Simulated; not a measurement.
# LiIrIn6, LDA with spin-orbit coupling: a self-consistent calculation at fixed positions

Program: an electronic-structure code (development build), plane waves with its own PAW datasets. The cell is a known structure type with other elements put in, at an estimated volume. It was generated, and needn't be a real material.

## Input

Lengths are in Å, energies in eV and positions fractional. Keys for the starting density, mixing and convergence are left out.

```yaml
crystal:
  lattice:
    - [3.199582, 5.541838, 0.0]
    - [-3.199582, 5.541838, 0.0]
    - [-3.199582, 1.847275, 5.742392]
  atoms:
    - { symbol: Li, position: [0.5, 0.0, 0.5] }
    - { symbol: Ir, position: [0.0, 0.0, 0.0], spin: 1, spin_axis: [-0.46858, 0.27053, 0.84098] }
    - { symbol: In, position: [0.238, 0.1248, 0.7609] }
    - { symbol: In, position: [0.6372, 0.4771, 0.7609] }
    - { symbol: In, position: [0.8857, 0.8763, 0.7609] }
    - { symbol: In, position: [0.762, 0.8752, 0.2391] }
    - { symbol: In, position: [0.3628, 0.5229, 0.2391] }
    - { symbol: In, position: [0.1143, 0.1237, 0.2391] }
kpoints:
  mp_grid: { grid: [4, 4, 3], shift: [0.0, 0.0, 0.5] }
magnetization:
  noncollinear: true
  spin_orbit: true
scf:
  occupations: { method: fermi_dirac }
hamiltonian:
  pseudopotentials: { kind: paw_fr }
  xc: lda
basis:
  ecutwfc: 420
```

## Result

- Free energy: -44646.3526 eV per cell, -5580.7941 eV per atom (its zero depends on the PAW datasets)
- Energy extrapolated to zero smearing: -44646.2938 eV per cell
- Valence electrons: 98
- k-points at the start of the run: 26
- Spin: spinor wavefunctions, with every site's spin moment under 0.01 μB

Electrons near each atom are the smooth valence density's integral over a sphere (radii in Å: Li 1.40, Ir 1.40, In 1.40). The spheres may overlap, only waves up to 11 Å⁻¹ are summed, and the values aren't ionic charges.

| Atom | Electrons |
|---|---|
| Li 1 | 3.24 |
| Ir 2 | 16.92 |
| In 3 | 11.62 |
| In 4 | 11.62 |
| In 5 | 11.62 |
| In 6 | 11.62 |
| In 7 | 11.62 |
| In 8 | 11.62 |

Long-wave Fourier components of the smooth valence density, as its integral over the cell times exp(-iG·r), in electrons:

| h k l | d, Å | Re | Im |
|---|---|---|---|
| 0 0 1 | 5.742 | 16.5 | 0.00 |
| 1 1 0 | 5.276 | 15.5 | 0.00 |
| 0 1 1 | 5.276 | 15.5 | 0.00 |
| 1 0 0 | 5.276 | 15.5 | 0.00 |
| 0 1 0 | 4.661 | 24.7 | 0.00 |
| 1 0 -1 | 4.661 | 24.7 | 0.00 |
| 1 1 1 | 4.661 | 24.7 | 0.00 |
| 1 1 -1 | 3.401 | 6.57 | 0.00 |
| 1 0 1 | 3.401 | 6.57 | 0.00 |
| 0 1 2 | 3.401 | 6.57 | 0.00 |
| 1 -1 -1 | 3.200 | -9.55 | 0.00 |
| 1 2 1 | 3.200 | -9.55 | 0.00 |
| 2 1 0 | 3.200 | -9.56 | 0.00 |
| 0 1 -1 | 2.926 | 6.26 | 0.00 |

This state isn't known to be the ground state.
